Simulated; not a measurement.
# Te4H12, PBE: a self-consistent calculation at fixed positions

Program: an electronic-structure code (development build), plane waves with its own PAW datasets. The cell is a known structure type with other elements put in, then strained and with its atoms displaced. It was generated, and needn't be a real material.

## Input

Lengths are in Å, energies in eV and positions fractional. Keys for the starting density, mixing and convergence are left out.

```yaml
crystal:
  lattice:
    - [7.21187, 0.095086, 0.008171]
    - [0.095086, 7.16177, -0.109189]
    - [0.008171, -0.109189, 7.16412]
  atoms:
    - { symbol: Te, position: [0.25298, 0.251083, 0.251307] }
    - { symbol: Te, position: [0.246903, 0.749168, 0.754106] }
    - { symbol: Te, position: [0.746986, 0.751946, 0.248805] }
    - { symbol: Te, position: [0.750399, 0.250664, 0.748341] }
    - { symbol: H, position: [0.183465, 0.497618, 0.997995] }
    - { symbol: H, position: [7.7e-05, 0.681596, 0.497208] }
    - { symbol: H, position: [0.813117, 0.500139, 0.000608] }
    - { symbol: H, position: [0.998497, 0.318909, 0.498108] }
    - { symbol: H, position: [0.999222, 0.186968, 0.502262] }
    - { symbol: H, position: [0.495663, 0.001533, 0.683659] }
    - { symbol: H, position: [0.000564, 0.812824, 0.499803] }
    - { symbol: H, position: [0.502281, 0.004376, 0.315467] }
    - { symbol: H, position: [0.316624, 0.501261, 0.999396] }
    - { symbol: H, position: [0.502198, 0.999449, 0.186702] }
    - { symbol: H, position: [0.688471, 0.501538, 0.000754] }
    - { symbol: H, position: [0.501266, 0.000949, 0.814114] }
kpoints:
  mp_grid: { grid: [3, 3, 3], shift: [0.5, 0.5, 0.5] }
magnetization:
  spin_polarized: false
scf:
  occupations: { method: fermi_dirac }
  lower_state_search: "off"
hamiltonian:
  pseudopotentials: { kind: paw }
  xc: pbe
basis:
  ecutwfc: 420
```

## Result

- Free energy: -28098.8206 eV per cell, -1756.1763 eV per atom (its zero depends on the PAW datasets)
- Energy extrapolated to zero smearing: -28098.6757 eV per cell
- Valence electrons: 76
- k-points at the start of the run: 14
- Spin: not polarised

Electrons near each atom are the smooth valence density's integral over a sphere (radii in Å: Te 1.40, H 0.66). The spheres may overlap, only waves up to 11 Å⁻¹ are summed, and the values aren't ionic charges.

| Atom | Electrons |
|---|---|
| Te 1 | 13.87 |
| Te 2 | 13.86 |
| Te 3 | 13.87 |
| Te 4 | 13.86 |
| H 5 | 0.60 |
| H 6 | 0.61 |
| H 7 | 0.64 |
| H 8 | 0.61 |
| H 9 | 0.61 |
| H 10 | 0.62 |
| H 11 | 0.61 |
| H 12 | 0.62 |
| H 13 | 0.60 |
| H 14 | 0.62 |
| H 15 | 0.64 |
| H 16 | 0.62 |

Long-wave Fourier components of the smooth valence density, as its integral over the cell times exp(-iG·r), in electrons:

| h k l | d, Å | Re | Im |
|---|---|---|---|
| 1 0 0 | 7.210 | -0.22 | 0.04 |
| 0 0 1 | 7.162 | 0.19 | 0.00 |
| 0 1 0 | 7.157 | -0.12 | -0.03 |
| 1 1 0 | 5.148 | -3.04 | 0.50 |
| 0 1 -1 | 5.142 | -2.94 | 0.87 |
| 1 0 1 | 5.088 | -2.88 | 0.51 |
| 1 0 -1 | 5.074 | -2.95 | -1.00 |
| 1 -1 0 | 5.013 | -2.97 | 0.01 |
| 0 1 1 | 4.987 | -2.86 | 0.49 |
| 1 1 -1 | 4.220 | 0.18 | -47.4 |
| 1 -1 1 | 4.153 | 0.30 | -46.9 |
| 1 1 1 | 4.141 | 0.26 | 46.8 |
| 1 -1 -1 | 4.063 | -0.49 | 46.3 |
| 2 0 0 | 3.605 | -39.6 | -0.35 |

This state isn't known to be the ground state.
